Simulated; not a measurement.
# Ag4B2S8, PBE: a self-consistent calculation at fixed positions

Program: an electronic-structure code (development build), plane waves with its own PAW datasets. The cell is a known structure type with other elements put in, then strained and with its atoms displaced. It was generated, and needn't be a real material.

## Input

Lengths are in Å, energies in eV and positions fractional. Keys for the starting density, mixing and convergence are left out.

```yaml
crystal:
  lattice:
    - [-0.021907, 6.277783, 0.090392]
    - [6.589057, -3.160788, -0.032317]
    - [-1.897175, 3.043381, -7.073586]
  atoms:
    - { symbol: Ag, position: [0.171519, 0.038978, 0.710518] }
    - { symbol: Ag, position: [0.819947, 0.962334, 0.289307] }
    - { symbol: Ag, position: [0.413224, 0.679925, 0.847038] }
    - { symbol: Ag, position: [0.560469, 0.313919, 0.150116] }
    - { symbol: B, position: [0.151785, 0.621555, 0.302156] }
    - { symbol: B, position: [0.830075, 0.373088, 0.693427] }
    - { symbol: S, position: [0.323554, 0.895489, 0.255523] }
    - { symbol: S, position: [0.680342, 0.104146, 0.722165] }
    - { symbol: S, position: [0.122619, 0.352195, 0.115682] }
    - { symbol: S, position: [0.884606, 0.635115, 0.888697] }
    - { symbol: S, position: [0.356119, 0.647779, 0.459528] }
    - { symbol: S, position: [0.167571, 0.37177, 0.539712] }
    - { symbol: S, position: [0.674693, 0.363387, 0.535485] }
    - { symbol: S, position: [0.849091, 0.632575, 0.456236] }
kpoints:
  mp_grid: { grid: [4, 3, 3], shift: [0.5, 0.0, 0.0] }
magnetization:
  spin_polarized: false
scf:
  occupations: { method: fermi_dirac, width: 0.0455 }
  lower_state_search: "off"
hamiltonian:
  pseudopotentials: { kind: paw }
  xc: pbe
basis:
  ecutwfc: 420
```

## Result

- Free energy: -37887.7632 eV per cell, -2706.2688 eV per atom (its zero depends on the PAW datasets)
- Energy extrapolated to zero smearing: -37887.7266 eV per cell
- Valence electrons: 130
- k-points at the start of the run: 18
- Spin: not polarised

Electrons near each atom are the smooth valence density's integral over a sphere (radii in Å: Ag 1.40, B 1.15, S 1.32). The spheres may overlap, only waves up to 11 Å⁻¹ are summed, and the values aren't ionic charges.

| Atom | Electrons |
|---|---|
| Ag 1 | 17.70 |
| Ag 2 | 17.72 |
| Ag 3 | 17.72 |
| Ag 4 | 17.72 |
| B 5 | 3.21 |
| B 6 | 3.37 |
| S 7 | 5.26 |
| S 8 | 5.34 |
| S 9 | 5.23 |
| S 10 | 5.22 |
| S 11 | 5.45 |
| S 12 | 5.44 |
| S 13 | 5.67 |
| S 14 | 5.64 |

Long-wave Fourier components of the smooth valence density, as its integral over the cell times exp(-iG·r), in electrons:

| h k l | d, Å | Re | Im |
|---|---|---|---|
| 0 0 1 | 7.113 | -3.04 | -0.32 |
| 0 1 0 | 6.355 | 4.45 | -0.41 |
| 0 1 -1 | 5.496 | 1.29 | 0.40 |
| 1 0 0 | 5.474 | -9.33 | -1.78 |
| 1 -1 1 | 5.426 | -2.33 | -2.06 |
| 1 -1 0 | 5.104 | 7.28 | 0.54 |
| 1 0 1 | 4.977 | 8.70 | -0.70 |
| 0 1 1 | 4.228 | -17.7 | -0.77 |
| 1 0 -1 | 3.895 | -38.2 | -3.48 |
| 1 -1 2 | 3.805 | -38.0 | -2.61 |
| 1 -2 1 | 3.602 | 29.9 | 2.55 |
| 1 1 0 | 3.583 | 23.4 | 1.87 |
| 0 0 2 | 3.556 | -30.5 | -0.88 |
| 0 1 -2 | 3.514 | 7.79 | 1.14 |

This state isn't known to be the ground state.
